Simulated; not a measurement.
# Eu2As2Ti2F2, PBE: a self-consistent calculation at fixed positions

Program: an electronic-structure code (development build), plane waves with its own PAW datasets. The cell is a known structure type with other elements put in, at an estimated volume. It was generated, and needn't be a real material.

## Input

Lengths are in Å, energies in eV and positions fractional. Keys for the starting density, mixing and convergence are left out.

```yaml
crystal:
  lattice:
    - [4.21197292, 0.0, 0.0]
    - [0.0, 4.21197292, 0.0]
    - [0.0, 0.0, 9.28145071]
  atoms:
    - { symbol: Eu, position: [0.5, 0.0, 0.34531], spin: 7.0 }
    - { symbol: Eu, position: [0.0, 0.5, 0.65469], spin: -7.0 }
    - { symbol: As, position: [0.0, 0.5, 0.1684] }
    - { symbol: As, position: [0.5, 0.0, 0.8316] }
    - { symbol: Ti, position: [0.0, 0.0, 0.0], spin: 1.0 }
    - { symbol: Ti, position: [0.5, 0.5, 0.0], spin: -1.0 }
    - { symbol: F, position: [0.5, 0.5, 0.5] }
    - { symbol: F, position: [0.0, 0.0, 0.5] }
kpoints:
  mp_grid: { grid: [4, 4, 2], shift: [0.5, 0.5, 0.0] }
magnetization:
  spin_polarized: true
scf:
  occupations: { method: cold, width: 0.0511 }
hamiltonian:
  pseudopotentials: { kind: paw }
  xc: pbe
basis:
  ecutwfc: 420
```

## Result

- Free energy: -33871.7798 eV per cell, -4233.9725 eV per atom (its zero depends on the PAW datasets)
- Energy extrapolated to zero smearing: -33871.7822 eV per cell
- Valence electrons: 102
- k-points at the start of the run: 8
- Spin: collinear
- Total spin moment of the cell: about 0.8 μB

Electrons near each atom are the smooth valence density's integral over a sphere (radii in Å: Eu 1.40, As 1.40, Ti 1.40, F 0.96). The spheres may overlap, only waves up to 11 Å⁻¹ are summed, and the values aren't ionic charges. The spin moments are the program's own, from other spheres that don't overlap.

| Atom | Electrons | Spin moment, μB |
|---|---|---|
| Eu 1 | 14.73 | 6.65 |
| Eu 2 | 14.72 | -6.63 |
| As 3 | 14.25 | -0.02 |
| As 4 | 14.25 | 0.02 |
| Ti 5 | 10.90 | 0.21 |
| Ti 6 | 10.90 | 0.21 |
| F 7 | 6.70 | 0.00 |
| F 8 | 6.70 | 0.00 |

Long-wave Fourier components of the smooth valence density, as its integral over the cell times exp(-iG·r), in electrons:

| h k l | d, Å | Re | Im |
|---|---|---|---|
| 0 0 1 | 9.281 | 5.25 | 0.00 |
| 0 0 2 | 4.641 | 9.22 | 0.01 |
| 0 1 1 | 3.836 | -0.01 | 0.94 |
| 0 1 -1 | 3.836 | -0.01 | -0.94 |
| 1 0 1 | 3.836 | 0.01 | -0.94 |
| 1 0 -1 | 3.836 | 0.01 | 0.94 |
| 0 1 2 | 3.119 | 0.00 | 36.4 |
| 0 1 -2 | 3.119 | 0.00 | -36.4 |
| 1 0 2 | 3.119 | 0.00 | -36.4 |
| 1 0 -2 | 3.119 | 0.00 | 36.4 |
| 0 0 3 | 3.094 | 2.70 | 0.00 |
| 1 1 0 | 2.978 | -14.2 | 0.00 |
| 1 -1 0 | 2.978 | -14.2 | 0.00 |
| 1 1 1 | 2.836 | 4.10 | 0.00 |

This state isn't known to be the ground state.
